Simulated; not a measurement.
# F4Ba2Zr, r2SCAN: a self-consistent calculation at fixed positions

Program: an electronic-structure code (development build), plane waves with its own PAW datasets. The cell is a known structure type with other elements put in, then strained and with its atoms displaced. It was generated, and needn't be a real material.

## Input

Lengths are in Å, energies in eV and positions fractional. Keys for the starting density, mixing and convergence are left out.

```yaml
crystal:
  lattice:
    - [0.056589, 4.373886, -0.024097]
    - [4.440691, 0.056589, -0.014656]
    - [2.272321, 2.254172, -7.188581]
  atoms:
    - { symbol: F, position: [0.181535, 0.179911, 0.624146] }
    - { symbol: F, position: [0.833943, 0.8089, 0.375693] }
    - { symbol: Ba, position: [0.333485, 0.382579, 0.31924] }
    - { symbol: Ba, position: [0.663615, 0.662413, 0.70924] }
    - { symbol: Zr, position: [0.005467, 0.993445, 0.03158] }
    - { symbol: F, position: [0.509351, 0.064661, 0.963504] }
    - { symbol: F, position: [0.918445, 0.449198, 0.045779] }
kpoints:
  mp_grid: { grid: [4, 4, 3], shift: [0.0, 0.5, 0.5] }
magnetization:
  spin_polarized: false
scf:
  occupations: { method: methfessel_paxton, width: 0.0187 }
  lower_state_search: "off"
hamiltonian:
  pseudopotentials: { kind: paw }
  xc: r2scan
basis:
  ecutwfc: 500
```

## Result

- Free energy: -19368.6808 eV per cell, -2766.9544 eV per atom (its zero depends on the PAW datasets)
- Energy extrapolated to zero smearing: -19368.6809 eV per cell
- Valence electrons: 60
- k-points at the start of the run: 24
- Spin: not polarised

Electrons near each atom are the smooth valence density's integral over a sphere (radii in Å: F 0.96, Ba 1.40, Zr 1.40). The spheres may overlap, only waves up to 11 Å⁻¹ are summed, and the values aren't ionic charges.

| Atom | Electrons |
|---|---|
| F 1 | 6.74 |
| F 2 | 6.72 |
| Ba 3 | 7.49 |
| Ba 4 | 7.40 |
| Zr 5 | 10.16 |
| F 6 | 6.76 |
| F 7 | 6.77 |

Long-wave Fourier components of the smooth valence density, as its integral over the cell times exp(-iG·r), in electrons:

| h k l | d, Å | Re | Im |
|---|---|---|---|
| 0 0 1 | 7.169 | 8.12 | -1.98 |
| 0 1 1 | 4.248 | 7.03 | -1.16 |
| 0 1 0 | 4.233 | 5.91 | -2.73 |
| 1 0 1 | 4.195 | 4.55 | -0.99 |
| 1 0 0 | 4.170 | 7.54 | 2.59 |
| 0 0 2 | 3.584 | 9.81 | -2.05 |
| 0 1 2 | 3.263 | 3.14 | -3.42 |
| 1 0 2 | 3.244 | 3.47 | -5.97 |
| 0 1 -1 | 3.242 | 2.95 | -5.77 |
| 1 0 -1 | 3.209 | 1.66 | 7.92 |
| 1 1 1 | 3.156 | 14.5 | -4.57 |
| 1 -1 0 | 3.076 | 13.5 | -3.38 |
| 1 1 2 | 2.902 | -15.9 | -2.76 |
| 1 1 0 | 2.875 | -11.6 | -1.13 |

This state isn't known to be the ground state.
